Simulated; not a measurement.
# RbNbO3, PBE0: a self-consistent calculation at fixed positions

Program: an electronic-structure code (development build), plane waves with its own PAW datasets. The cell is strained, with displaced atoms. It was generated, and needn't be a real material.

## Input

Lengths are in Å, energies in eV and positions fractional. Keys for the starting density, mixing and convergence are left out.

```yaml
crystal:
  lattice:
    - [4.09826, 0.062974, -0.015255]
    - [0.062974, 4.003673, 0.021774]
    - [-0.016421, 0.023439, 4.444868]
  atoms:
    - { symbol: Rb, position: [0.010603, 0.014198, 0.989803] }
    - { symbol: Nb, position: [0.516156, 0.482554, 0.547242], spin: 1.0 }
    - { symbol: O, position: [0.509694, 0.509785, 0.95791] }
    - { symbol: O, position: [0.531653, 0.022608, 0.492084] }
    - { symbol: O, position: [0.033905, 0.513224, 0.452495] }
kpoints:
  mp_grid: { grid: [3, 3, 2], shift: [0, 0, 0] }
magnetization:
  spin_polarized: true
scf:
  occupations: { method: fermi_dirac, width: 0.0408 }
hamiltonian:
  pseudopotentials: { kind: paw }
  xc: pbe0
basis:
  ecutwfc: 420
```

## Result

The hybrid ran on the mesh above. Its free energy and density were then corrected to a 5×5×4 mesh, by adding the change that a PBE run showed between the two meshes.

- Free energy: -9530.1102 eV per cell, -1906.0220 eV per atom (its zero depends on the PAW datasets)
- Valence electrons: 40
- k-points at the start of the run: 10
- Spin: collinear, with every site's spin moment under 0.01 μB

Electrons near each atom are the smooth valence density's integral over a sphere (radii in Å: Rb 1.40, Nb 1.40, O 0.95). The spheres may overlap, only waves up to 11 Å⁻¹ are summed, and the values aren't ionic charges.

| Atom | Electrons |
|---|---|
| Rb 1 | 7.54 |
| Nb 2 | 11.85 |
| O 3 | 5.74 |
| O 4 | 5.79 |
| O 5 | 5.71 |

Long-wave Fourier components of the smooth valence density, as the integral over the cell of the density times exp(-iG·r), in electrons:

| h k l | d, Å | Re | Im |
|---|---|---|---|
| 0 0 1 | 4.445 | -7.88 | 2.62 |
| 1 0 0 | 4.097 | -7.95 | 0.69 |
| 0 1 0 | 4.002 | -7.95 | -1.45 |
| 1 0 -1 | 3.024 | 6.78 | 3.41 |
| 1 0 1 | 3.001 | 5.70 | -4.59 |
| 0 1 1 | 2.990 | 6.03 | -0.87 |
| 0 1 -1 | 2.958 | 5.49 | 2.65 |
| 1 1 0 | 2.908 | 6.23 | 1.75 |
| 1 -1 0 | 2.819 | 5.48 | -0.41 |
| 1 1 1 | 2.436 | 9.39 | 0.64 |
| 1 1 -1 | 2.431 | 8.28 | -7.34 |
| 1 -1 -1 | 2.395 | 8.73 | -3.54 |
| 1 -1 1 | 2.367 | 9.51 | 4.29 |
| 0 0 2 | 2.222 | 15.5 | 1.92 |

This state isn't known to be the ground state.
